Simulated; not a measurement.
# O3Si, PBE: a self-consistent calculation at fixed positions

Program: an electronic-structure code (development build), plane waves with its own PAW datasets. The system is an isolated atom, molecule or cluster in a periodic box.

## Input

Lengths are in Å, energies in eV and positions fractional. Keys for the starting density, mixing and convergence are left out.

```yaml
crystal:
  lattice:
    - [9.952878, 0.0, 0.0]
    - [0.0, 11.731762, 0.0]
    - [0.0, 0.0, 12.136061]
  atoms:
    - { symbol: O, position: [0.545174967, 0.593861875, 0.508381554], spin: 0.25 }
    - { symbol: Si, position: [0.454825033, 0.479962775, 0.490562929], spin: 0.25 }
    - { symbol: O, position: [0.459465531, 0.406138125, 0.603308777], spin: 0.25 }
    - { symbol: O, position: [0.520407001, 0.408479251, 0.396691223], spin: 0.25 }
kpoints:
  mp_grid: { grid: [1, 1, 1], shift: [0.0, 0.0, 0.0] }
magnetization:
  spin_polarized: true
scf:
  occupations: { method: fermi_dirac }
hamiltonian:
  pseudopotentials: { kind: paw }
  xc: pbe
basis:
  ecutwfc: 420
total_charge: 1
```

## Result

- Free energy: -2322.4644 eV per cell, -580.6161 eV per atom (its zero depends on the PAW datasets)
- Energy extrapolated to zero smearing: -2322.4572 eV per cell
- Valence electrons: 21
- k-points at the start of the run: 1
- Spin: collinear
- Total spin moment of the cell: about 3.0 μB

Electrons near each atom are the smooth valence density's integral over a sphere (radii in Å: O 0.95, Si 1.40). The spheres may overlap, only waves up to 11 Å⁻¹ are summed, and the values aren't ionic charges. The spin moments are the program's own, from other spheres that don't overlap.

| Atom | Electrons | Spin moment, μB |
|---|---|---|
| O 1 | 5.37 | 0.81 |
| Si 2 | 6.17 | -0.02 |
| O 3 | 5.38 | 0.80 |
| O 4 | 5.45 | 0.69 |

Long-wave Fourier components of the smooth valence density, as its integral over the cell times exp(-iG·r), in electrons:

| h k l | d, Å | Re | Im |
|---|---|---|---|
| 0 0 1 | 12.136 | -18.0 | 0.15 |
| 0 1 0 | 11.732 | -17.4 | -3.59 |
| 1 0 0 | 9.953 | -19.7 | 0.30 |
| 0 1 1 | 8.435 | 14.8 | 2.14 |
| 0 1 -1 | 8.435 | 15.1 | 2.30 |
| 1 0 1 | 7.696 | 18.0 | -0.52 |
| 1 0 -1 | 7.696 | 15.6 | -0.40 |
| 1 1 0 | 7.590 | 14.9 | 3.25 |
| 1 -1 0 | 7.590 | 17.7 | -3.63 |
| 1 1 1 | 6.435 | -13.5 | -2.56 |
| 1 1 -1 | 6.435 | -11.9 | -1.09 |
| 1 -1 1 | 6.435 | -16.4 | 3.22 |
| 1 -1 -1 | 6.435 | -14.1 | 1.71 |
| 0 0 2 | 6.068 | 10.7 | -0.32 |

This state isn't known to be the ground state.
